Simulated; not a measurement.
# Ag3Bi3Se6Pd, a composed functional: a self-consistent calculation at fixed positions

Program: an electronic-structure code (development build), plane waves with its own PAW datasets. The cell is a crystal's, with a point defect. It was generated, and needn't be a real material.

## Input

Lengths are in Å, energies in eV and positions fractional. Keys for the starting density, mixing and convergence are left out.

```yaml
crystal:
  lattice:
    - [4.318063, -0.032658, 0.01654]
    - [-2.187315, 3.709461, -0.053394]
    - [0.077831, -0.245193, 20.612058]
  atoms:
    - { symbol: Ag, position: [0.011502, 0.002702, 0.999635] }
    - { symbol: Bi, position: [0.01043, 0.013935, 0.50167] }
    - { symbol: Ag, position: [0.329888, 0.674593, 0.672389] }
    - { symbol: Ag, position: [0.664091, 0.340952, 0.32851] }
    - { symbol: Bi, position: [0.326507, 0.659385, 0.163289] }
    - { symbol: Bi, position: [0.67647, 0.333972, 0.837514] }
    - { symbol: Se, position: [0.00788, 0.006791, 0.253656] }
    - { symbol: Se, position: [0.003107, 0.01388, 0.747213] }
    - { symbol: Se, position: [0.341867, 0.674341, 0.924662] }
    - { symbol: Se, position: [0.678717, 0.332689, 0.072469] }
    - { symbol: Se, position: [0.325633, 0.65424, 0.406373] }
    - { symbol: Se, position: [0.64751, 0.312887, 0.592597] }
    - { symbol: Pd, position: [0.951049, 0.019904, 0.872504] }
kpoints:
  mp_grid: { grid: [5, 5, 1], shift: [0.5, 0.5, 0.5] }
magnetization:
  spin_polarized: false
scf:
  occupations: { method: fermi_dirac }
  lower_state_search: "off"
hamiltonian:
  pseudopotentials: { kind: paw }
  xc: { exchange: pbe, correlation: pbe }
basis:
  ecutwfc: 420
```

## Result

- Free energy: -99749.8030 eV per cell, -7673.0618 eV per atom (its zero depends on the PAW datasets)
- Energy extrapolated to zero smearing: -99749.7883 eV per cell
- Valence electrons: 216
- k-points at the start of the run: 13
- Spin: not polarised

Electrons near each atom are the smooth valence density's integral over a sphere (radii in Å: Ag 1.40, Bi 1.40, Se 1.40, Pd 1.40). The spheres may overlap, only waves up to 11 Å⁻¹ are summed, and the values aren't ionic charges.

| Atom | Electrons |
|---|---|
| Ag 1 | 17.93 |
| Bi 2 | 12.55 |
| Ag 3 | 17.82 |
| Ag 4 | 17.83 |
| Bi 5 | 12.58 |
| Bi 6 | 13.02 |
| Se 7 | 14.85 |
| Se 8 | 14.93 |
| Se 9 | 15.06 |
| Se 10 | 14.87 |
| Se 11 | 14.82 |
| Se 12 | 14.84 |
| Pd 13 | 17.80 |

Long-wave Fourier components of the smooth valence density, as its integral over the cell times exp(-iG·r), in electrons:

| h k l | d, Å | Re | Im |
|---|---|---|---|
| 0 0 1 | 20.607 | 15.4 | 13.2 |
| 0 0 2 | 10.304 | -1.77 | 17.8 |
| 0 0 3 | 6.869 | 13.7 | 11.6 |
| 0 0 4 | 5.152 | -12.8 | -1.91 |
| 0 0 5 | 4.121 | -10.4 | -10.3 |
| 1 -1 0 | 3.752 | 11.1 | 5.88 |
| 1 -1 1 | 3.703 | 2.36 | 10.8 |
| 1 0 0 | 3.703 | 13.1 | 1.13 |
| 0 1 0 | 3.692 | 13.9 | -4.81 |
| 1 -1 -1 | 3.679 | 23.4 | -3.23 |
| 0 1 -1 | 3.649 | 18.7 | -12.1 |
| 1 0 -1 | 3.648 | 13.2 | -3.88 |
| 1 0 1 | 3.641 | 18.0 | 12.3 |
| 0 1 1 | 3.619 | 10.3 | 12.4 |

This state isn't known to be the ground state.
